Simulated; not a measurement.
# Ca2W2O8, a composed functional: a self-consistent calculation at fixed positions

Program: an electronic-structure code (development build), plane waves with its own PAW datasets. The cell is strained, with displaced atoms. It was generated, and needn't be a real material.

## Input

Lengths are in Å, energies in eV and positions fractional. Keys for the starting density, mixing and convergence are left out.

```yaml
crystal:
  lattice:
    - [0.000222, 5.240625, 0.000386]
    - [5.239997, 0.000222, -0.000763]
    - [2.620936, 2.620005, -5.683842]
  atoms:
    - { symbol: Ca, position: [0.860236, 0.635388, 0.771927] }
    - { symbol: Ca, position: [0.102511, 0.390841, 0.266449] }
    - { symbol: W, position: [0.380121, 0.137011, 0.7347] }
    - { symbol: W, position: [0.623967, 0.872814, 0.241485] }
    - { symbol: O, position: [0.206529, 0.364526, 0.566639] }
    - { symbol: O, position: [0.884891, 0.209683, 0.063374] }
    - { symbol: O, position: [0.722727, 0.066497, 0.558188] }
    - { symbol: O, position: [0.569304, 0.702902, 0.082769] }
    - { symbol: O, position: [0.762507, 0.63166, 0.428016] }
    - { symbol: O, position: [0.153567, 0.805938, 0.922371] }
    - { symbol: O, position: [0.271936, 0.953031, 0.404621] }
    - { symbol: O, position: [0.434778, 0.269486, 0.932409] }
kpoints:
  mp_grid: { grid: [4, 4, 3], shift: [0.0, 0.0, 0.5] }
magnetization:
  spin_polarized: false
scf:
  occupations: { method: fermi_dirac, width: 0.073 }
  lower_state_search: "off"
hamiltonian:
  pseudopotentials: { kind: paw }
  xc: { exchange: pbe, correlation: lyp }
basis:
  ecutwfc: 420
```

## Result

- Free energy: -28938.2168 eV per cell, -2411.5181 eV per atom (its zero depends on the PAW datasets)
- Energy extrapolated to zero smearing: -28938.2168 eV per cell
- Valence electrons: 96
- k-points at the start of the run: 26
- Spin: not polarised

Electrons near each atom are the smooth valence density's integral over a sphere (radii in Å: Ca 1.40, W 1.40, O 0.95). The spheres may overlap, only waves up to 11 Å⁻¹ are summed, and the values aren't ionic charges.

| Atom | Electrons |
|---|---|
| Ca 1 | 8.50 |
| Ca 2 | 8.59 |
| W 3 | 13.60 |
| W 4 | 13.66 |
| O 5 | 5.77 |
| O 6 | 5.72 |
| O 7 | 5.75 |
| O 8 | 5.87 |
| O 9 | 5.79 |
| O 10 | 5.80 |
| O 11 | 5.69 |
| O 12 | 5.72 |

Long-wave Fourier components of the smooth valence density, as its integral over the cell times exp(-iG·r), in electrons:

| h k l | d, Å | Re | Im |
|---|---|---|---|
| 0 0 1 | 5.684 | -0.16 | -1.46 |
| 1 0 0 | 4.760 | -6.36 | 0.85 |
| 0 1 1 | 4.759 | 8.32 | 2.73 |
| 1 0 1 | 4.759 | 6.69 | 0.42 |
| 0 1 0 | 4.758 | 6.91 | -0.69 |
| 1 1 1 | 3.706 | -1.85 | -0.76 |
| 1 -1 0 | 3.705 | 1.89 | -0.15 |
| 1 -1 -1 | 3.104 | -26.2 | -2.42 |
| 1 1 2 | 3.104 | 26.9 | 0.58 |
| 1 1 0 | 3.104 | -25.9 | -2.30 |
| 1 -1 1 | 3.103 | 25.5 | 0.28 |
| 0 1 2 | 3.071 | -8.49 | -4.06 |
| 1 0 -1 | 3.071 | -8.47 | 1.09 |
| 1 0 2 | 3.070 | 9.43 | 3.22 |

This state isn't known to be the ground state.
